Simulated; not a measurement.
# As8Li24, r2SCAN: a self-consistent calculation at fixed positions

Program: an electronic-structure code (development build), plane waves with its own PAW datasets. The cell is strained, with displaced atoms. It was generated, and needn't be a real material.

## Input

Lengths are in Å, energies in eV and positions fractional. Keys for the starting density, mixing and convergence are left out.

```yaml
crystal:
  lattice:
    - [6.51402, 3.753508, 0.004164]
    - [-4.343477, 7.508397, 0.000469]
    - [0.003497, 0.002502, 7.724889]
  atoms:
    - { symbol: As, position: [0.172938, 0.248259, 0.24211] }
    - { symbol: As, position: [0.167264, 0.753318, 0.246711] }
    - { symbol: As, position: [0.662181, 0.003687, 0.263045] }
    - { symbol: As, position: [0.677879, 0.488994, 0.245144] }
    - { symbol: As, position: [0.350883, 0.50418, 0.755746] }
    - { symbol: As, position: [0.332563, 0.994057, 0.758156] }
    - { symbol: As, position: [0.84638, 0.241346, 0.768241] }
    - { symbol: As, position: [0.819833, 0.750122, 0.742141] }
    - { symbol: Li, position: [0.992791, 0.004413, 0.242305] }
    - { symbol: Li, position: [0.978645, 0.499472, 0.25177] }
    - { symbol: Li, position: [0.486569, 0.754928, 0.259805] }
    - { symbol: Li, position: [0.499597, 0.249711, 0.247704] }
    - { symbol: Li, position: [0.026109, 0.005249, 0.747589] }
    - { symbol: Li, position: [0.006659, 0.487445, 0.754426] }
    - { symbol: Li, position: [0.505977, 0.74728, 0.755061] }
    - { symbol: Li, position: [0.502943, 0.252071, 0.765308] }
    - { symbol: Li, position: [0.16073, 0.243273, 0.590403] }
    - { symbol: Li, position: [0.16275, 0.751032, 0.595102] }
    - { symbol: Li, position: [0.66554, 0.998083, 0.596702] }
    - { symbol: Li, position: [0.662355, 0.481006, 0.601657] }
    - { symbol: Li, position: [0.328912, 0.502703, 0.092799] }
    - { symbol: Li, position: [0.343687, 0.993009, 0.103368] }
    - { symbol: Li, position: [0.843144, 0.259093, 0.092951] }
    - { symbol: Li, position: [0.829408, 0.741211, 0.104089] }
    - { symbol: Li, position: [0.165184, 0.234296, 0.899014] }
    - { symbol: Li, position: [0.174434, 0.739607, 0.885593] }
    - { symbol: Li, position: [0.656478, 0.009228, 0.899305] }
    - { symbol: Li, position: [0.67177, 0.491983, 0.898645] }
    - { symbol: Li, position: [0.349936, 0.504833, 0.406677] }
    - { symbol: Li, position: [0.325008, 0.004796, 0.411108] }
    - { symbol: Li, position: [0.837774, 0.261426, 0.398981] }
    - { symbol: Li, position: [0.838695, 0.758737, 0.414536] }
kpoints:
  mp_grid: { grid: [3, 2, 3], shift: [0.5, 0.5, 0.5] }
magnetization:
  spin_polarized: false
scf:
  occupations: { method: fermi_dirac, width: 0.1285 }
  lower_state_search: "off"
hamiltonian:
  pseudopotentials: { kind: paw }
  xc: r2scan
basis:
  ecutwfc: 500
```

## Result

- Free energy: -43864.8940 eV per cell, -1370.7779 eV per atom (its zero depends on the PAW datasets)
- Energy extrapolated to zero smearing: -43864.8934 eV per cell
- Valence electrons: 192
- k-points at the start of the run: 9
- Spin: not polarised

Electrons near each atom are the smooth valence density's integral over a sphere (radii in Å: As 1.40, Li 1.40). The spheres may overlap, only waves up to 11 Å⁻¹ are summed, and the values aren't ionic charges.

| Atom | Electrons |
|---|---|
| As 1 | 14.21 |
| As 2 | 14.21 |
| As 3 | 14.21 |
| As 4 | 14.25 |
| As 5 | 14.24 |
| As 6 | 14.26 |
| As 7 | 14.25 |
| As 8 | 14.18 |
| Li 9 | 2.89 |
| Li 10 | 3.00 |
| Li 11 | 2.88 |
| Li 12 | 2.97 |
| Li 13 | 3.00 |
| Li 14 | 2.83 |
| Li 15 | 3.04 |
| Li 16 | 2.87 |
| Li 17 | 2.69 |
| Li 18 | 2.70 |
| Li 19 | 2.75 |
| Li 20 | 2.74 |
| Li 21 | 2.71 |
| Li 22 | 2.77 |
| Li 23 | 2.83 |
| Li 24 | 2.67 |
| Li 25 | 2.81 |
| Li 26 | 2.75 |
| Li 27 | 2.73 |
| Li 28 | 2.78 |
| Li 29 | 2.67 |
| Li 30 | 2.73 |
| Li 31 | 2.74 |
| Li 32 | 2.74 |

Long-wave Fourier components of the smooth valence density, as the integral over the cell of the density times exp(-iG·r), in electrons:

| h k l | d, Å | Re | Im |
|---|---|---|---|
| 0 1 0 | 8.674 | 1.19 | -1.18 |
| 0 0 1 | 7.725 | 2.22 | 0.43 |
| 1 0 0 | 7.518 | -1.44 | 0.54 |
| 0 1 1 | 5.769 | -3.52 | -2.83 |
| 0 1 -1 | 5.769 | 0.32 | -3.46 |
| 1 -1 0 | 5.686 | -0.49 | -0.49 |
| 1 1 0 | 5.676 | 1.79 | -4.25 |
| 1 0 1 | 5.391 | 0.44 | -2.98 |
| 1 0 -1 | 5.385 | 0.48 | -0.15 |
| 1 -1 1 | 4.581 | -5.22 | 3.93 |
| 1 -1 -1 | 4.578 | 2.32 | -3.74 |
| 1 1 1 | 4.576 | 4.09 | -1.11 |
| 1 1 -1 | 4.572 | -0.47 | -4.27 |
| 0 2 0 | 4.337 | -0.08 | 0.63 |

This state isn't known to be the ground state.
